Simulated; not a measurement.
# GaP, revPBE: a self-consistent calculation at fixed positions

Program: an electronic-structure code (development build), plane waves with its own PAW datasets. The cell matches entry 9008846 of the Crystallography Open Database, at 1.010 times its volume per atom.

## Input

Lengths are in Å, energies in eV and positions fractional. Keys for the starting density, mixing and convergence are left out.

```yaml
crystal:
  lattice:
    - [0.0, 2.734027, 2.734027]
    - [2.734027, 0.0, 2.734027]
    - [2.734027, 2.734027, 0.0]
  atoms:
    - { symbol: Ga, position: [0.0, 0.0, 0.0] }
    - { symbol: P, position: [0.25, 0.25, 0.25] }
kpoints:
  mp_grid: { grid: [6, 6, 6], shift: [0.0, 0.0, 0.0] }
magnetization:
  spin_polarized: false
scf:
  occupations: { method: fermi_dirac }
  lower_state_search: "off"
hamiltonian:
  pseudopotentials: { kind: paw }
  xc: revpbe
basis:
  ecutwfc: 420
```

## Result

- Free energy: -4545.8482 eV per cell, -2272.9241 eV per atom (its zero depends on the PAW datasets)
- Energy extrapolated to zero smearing: -4545.8482 eV per cell
- Valence electrons: 18
- k-points at the start of the run: 16
- Spin: not polarised

Electrons near each atom are the smooth valence density's integral over a sphere (radii in Å: Ga 1.40, P 1.39). The spheres may overlap, only waves up to 11 Å⁻¹ are summed, and the values aren't ionic charges.

| Atom | Electrons |
|---|---|
| Ga 1 | 12.32 |
| P 2 | 4.68 |

Long-wave Fourier components of the smooth valence density, as its integral over the cell times exp(-iG·r), in electrons:

| h k l | d, Å | Re | Im |
|---|---|---|---|
| 0 0 1 | 3.157 | 9.32 | -2.04 |
| 0 1 0 | 3.157 | 9.32 | -2.04 |
| 1 0 0 | 3.157 | 9.32 | -2.04 |
| 1 1 1 | 3.157 | 9.32 | 2.04 |
| 0 1 1 | 2.734 | 7.17 | 0.00 |
| 1 0 1 | 2.734 | 7.17 | 0.00 |
| 1 1 0 | 2.734 | 7.17 | 0.00 |
| 0 1 -1 | 1.933 | 6.95 | 0.00 |
| 1 0 -1 | 1.933 | 6.95 | 0.00 |
| 1 1 2 | 1.933 | 6.95 | 0.00 |
| 1 2 1 | 1.933 | 6.95 | 0.00 |
| 1 -1 0 | 1.933 | 6.95 | 0.00 |
| 2 1 1 | 1.933 | 6.95 | 0.00 |
| 0 1 2 | 1.649 | 5.83 | -0.14 |

This state isn't known to be the ground state.
